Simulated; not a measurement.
# Mn3Ge3Yb3, PBE: a self-consistent calculation at fixed positions

Program: an electronic-structure code (development build), plane waves with its own PAW datasets. The cell is strained, with displaced atoms. It was generated, and needn't be a real material.

## Input

Lengths are in Å, energies in eV and positions fractional. Keys for the starting density, mixing and convergence are left out.

```yaml
crystal:
  lattice:
    - [6.991032, 0.007981, -0.016697]
    - [-3.488604, 6.148819, 0.046696]
    - [-0.010086, 0.026748, 4.217023]
  atoms:
    - { symbol: Mn, position: [0.249589, 0.035827, 0.425403] }
    - { symbol: Mn, position: [0.740945, 0.748396, 0.443808] }
    - { symbol: Mn, position: [0.979932, 0.222739, 0.49137] }
    - { symbol: Ge, position: [0.326527, 0.673765, 0.499802] }
    - { symbol: Ge, position: [0.629906, 0.319048, 0.518445] }
    - { symbol: Yb, position: [0.585892, 0.012613, 0.955155] }
    - { symbol: Yb, position: [0.417858, 0.407558, 0.99822] }
    - { symbol: Yb, position: [0.997912, 0.56755, 0.997511] }
    - { symbol: Ge, position: [0.021702, 0.00217, 0.962519] }
kpoints:
  mp_grid: { grid: [3, 3, 4], shift: [0.5, 0.5, 0.0] }
magnetization:
  spin_polarized: false
scf:
  occupations: { method: fermi_dirac }
  lower_state_search: "off"
hamiltonian:
  pseudopotentials: { kind: paw }
  xc: pbe
basis:
  ecutwfc: 420
```

## Result

- Free energy: -65966.1717 eV per cell, -7329.5746 eV per atom (its zero depends on the PAW datasets)
- Energy extrapolated to zero smearing: -65965.7545 eV per cell
- Valence electrons: 159
- k-points at the start of the run: 19
- Spin: not polarised

Electrons near each atom are the smooth valence density's integral over a sphere (radii in Å: Mn 1.40, Ge 1.40, Yb 1.40). The spheres may overlap, only waves up to 11 Å⁻¹ are summed, and the values aren't ionic charges.

| Atom | Electrons |
|---|---|
| Mn 1 | 14.41 |
| Mn 2 | 14.14 |
| Mn 3 | 14.20 |
| Ge 4 | 12.98 |
| Ge 5 | 13.19 |
| Yb 6 | 22.09 |
| Yb 7 | 22.12 |
| Yb 8 | 22.02 |
| Ge 9 | 13.05 |

Long-wave Fourier components of the smooth valence density, as its integral over the cell times exp(-iG·r), in electrons:

| h k l | d, Å | Re | Im |
|---|---|---|---|
| 0 1 0 | 6.152 | 0.81 | -7.94 |
| 1 0 0 | 6.085 | -4.91 | -1.32 |
| 1 -1 0 | 6.072 | 0.58 | -2.89 |
| 0 0 1 | 4.217 | 10.7 | -0.64 |
| 1 1 0 | 3.541 | -2.38 | 12.5 |
| 1 -2 0 | 3.534 | 6.55 | 12.7 |
| 0 1 1 | 3.499 | -2.55 | 0.41 |
| 2 -1 0 | 3.495 | -5.27 | -8.07 |
| 1 -1 -1 | 3.481 | -2.14 | 4.41 |
| 1 0 1 | 3.469 | -5.02 | -4.30 |
| 1 0 -1 | 3.462 | 3.33 | 1.57 |
| 0 1 -1 | 3.458 | -9.97 | -2.38 |
| 1 -1 1 | 3.447 | -11.8 | -10.8 |
| 0 2 0 | 3.076 | 20.8 | -9.10 |

This state isn't known to be the ground state.
